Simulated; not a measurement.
# CaPb2, PBEsol: a self-consistent calculation at fixed positions

Program: an electronic-structure code (development build), plane waves with its own PAW datasets. The cell is a known structure type with other elements put in, then strained and with its atoms displaced. It was generated, and needn't be a real material.

## Input

Lengths are in Å, energies in eV and positions fractional. Keys for the starting density, mixing and convergence are left out.

```yaml
crystal:
  lattice:
    - [1.989907, 3.482319, -0.012123]
    - [-1.979162, 3.476115, 0.034944]
    - [-0.073123, 0.020469, 6.231877]
  atoms:
    - { symbol: Ca, position: [0.042038, 0.986724, 0.045631] }
    - { symbol: Pb, position: [0.360216, 0.327206, 0.194215] }
    - { symbol: Pb, position: [0.696966, 0.707451, 0.724075] }
kpoints:
  mp_grid: { grid: [5, 5, 3], shift: [0.0, 0.0, 0.5] }
magnetization:
  spin_polarized: false
scf:
  occupations: { method: gaussian, width: 0.039 }
  lower_state_search: "off"
hamiltonian:
  pseudopotentials: { kind: paw }
  xc: pbesol
basis:
  ecutwfc: 420
```

## Result

- Free energy: -25299.6662 eV per cell, -8433.2221 eV per atom (its zero depends on the PAW datasets)
- Energy extrapolated to zero smearing: -25299.6654 eV per cell
- Valence electrons: 38
- k-points at the start of the run: 38
- Spin: not polarised

Electrons near each atom are the smooth valence density's integral over a sphere (radii in Å: Ca 1.40, Pb 1.40). The spheres may overlap, only waves up to 11 Å⁻¹ are summed, and the values aren't ionic charges.

| Atom | Electrons |
|---|---|
| Ca 1 | 9.18 |
| Pb 2 | 12.34 |
| Pb 3 | 11.97 |

Long-wave Fourier components of the smooth valence density, as its integral over the cell times exp(-iG·r), in electrons:

| h k l | d, Å | Re | Im |
|---|---|---|---|
| 0 0 1 | 6.231 | 10.3 | -1.86 |
| 1 1 0 | 3.479 | -4.16 | 1.95 |
| 1 0 0 | 3.452 | -2.17 | -0.16 |
| 0 1 0 | 3.442 | 0.01 | 1.19 |
| 0 0 2 | 3.115 | -8.25 | -10.7 |
| 1 1 1 | 3.046 | 15.8 | -2.86 |
| 0 1 1 | 3.044 | -8.77 | -3.27 |
| 1 0 -1 | 3.042 | 16.8 | -5.11 |
| 1 1 -1 | 3.029 | -5.06 | 7.09 |
| 1 0 1 | 2.998 | -8.75 | -3.99 |
| 0 1 -1 | 2.983 | 17.5 | -2.72 |
| 0 1 2 | 2.338 | 5.79 | -1.34 |
| 1 0 -2 | 2.333 | 9.63 | -3.15 |
| 1 1 2 | 2.329 | 11.3 | -1.17 |

This state isn't known to be the ground state.
